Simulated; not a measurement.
# La2Os3B5, a composed functional: a self-consistent calculation at fixed positions

Program: an electronic-structure code (development build), plane waves with its own PAW datasets. The cell is a known structure type with other elements put in, then strained and with its atoms displaced. It was generated, and needn't be a real material.

## Input

Lengths are in Å, energies in eV and positions fractional. Keys for the starting density, mixing and convergence are left out.

```yaml
crystal:
  lattice:
    - [0.023848, 4.11379, -0.049142]
    - [0.655939, -2.117228, 5.311814]
    - [6.662229, -2.018056, 0.045395]
  atoms:
    - { symbol: La, position: [0.029274, 0.439096, 0.228037] }
    - { symbol: La, position: [0.385559, 0.561356, 0.769777] }
    - { symbol: Os, position: [0.864144, 0.859785, 0.399992] }
    - { symbol: Os, position: [0.597283, 0.121662, 0.593549] }
    - { symbol: B, position: [0.469447, 0.060332, 0.885098] }
    - { symbol: B, position: [0.547335, 0.932896, 0.132353] }
    - { symbol: Os, position: [0.984457, 0.005442, 0.990679] }
    - { symbol: B, position: [0.754206, 0.505849, 0.505375] }
    - { symbol: B, position: [0.36003, 0.98004, 0.313326] }
    - { symbol: B, position: [0.064636, 0.026648, 0.68748] }
kpoints:
  mp_grid: { grid: [5, 4, 3], shift: [0.5, 0.5, 0.5] }
magnetization:
  spin_polarized: false
scf:
  occupations: { method: fermi_dirac }
  lower_state_search: "off"
hamiltonian:
  pseudopotentials: { kind: paw }
  xc: { exchange: r2scan, correlation: pbesol }
basis:
  ecutwfc: 500
```

## Result

- Free energy: -47572.0126 eV per cell, -4757.2013 eV per atom (its zero depends on the PAW datasets)
- Energy extrapolated to zero smearing: -47571.9688 eV per cell
- Valence electrons: 85
- k-points at the start of the run: 30
- Spin: not polarised

Electrons near each atom are the smooth valence density's integral over a sphere (radii in Å: La 1.40, Os 1.40, B 1.15). The spheres may overlap, only waves up to 11 Å⁻¹ are summed, and the values aren't ionic charges.

| Atom | Electrons |
|---|---|
| La 1 | 8.28 |
| La 2 | 8.30 |
| Os 3 | 15.48 |
| Os 4 | 15.37 |
| B 5 | 3.36 |
| B 6 | 3.47 |
| Os 7 | 15.22 |
| B 8 | 3.28 |
| B 9 | 3.24 |
| B 10 | 3.23 |

Long-wave Fourier components of the smooth valence density, as its integral over the cell times exp(-iG·r), in electrons:

| h k l | d, Å | Re | Im |
|---|---|---|---|
| 0 0 1 | 6.618 | -7.83 | 0.27 |
| 0 1 0 | 5.284 | 23.6 | 0.69 |
| 0 1 1 | 4.416 | 7.54 | -0.26 |
| 0 1 -1 | 3.892 | -6.32 | -1.78 |
| 1 -1 -1 | 3.743 | 9.02 | 8.69 |
| 1 0 0 | 3.713 | 7.50 | 11.0 |
| 1 -1 0 | 3.677 | 6.42 | 3.92 |
| 1 0 -1 | 3.598 | 6.17 | 2.67 |
| 0 0 2 | 3.309 | 7.29 | 1.24 |
| 0 1 2 | 2.982 | 4.78 | 0.11 |
| 1 0 1 | 2.969 | 11.3 | -21.9 |
| 1 -1 -2 | 2.956 | 8.84 | -23.0 |
| 1 -1 1 | 2.860 | 6.76 | 2.51 |
| 1 0 -2 | 2.799 | 6.71 | 0.18 |

This state isn't known to be the ground state.
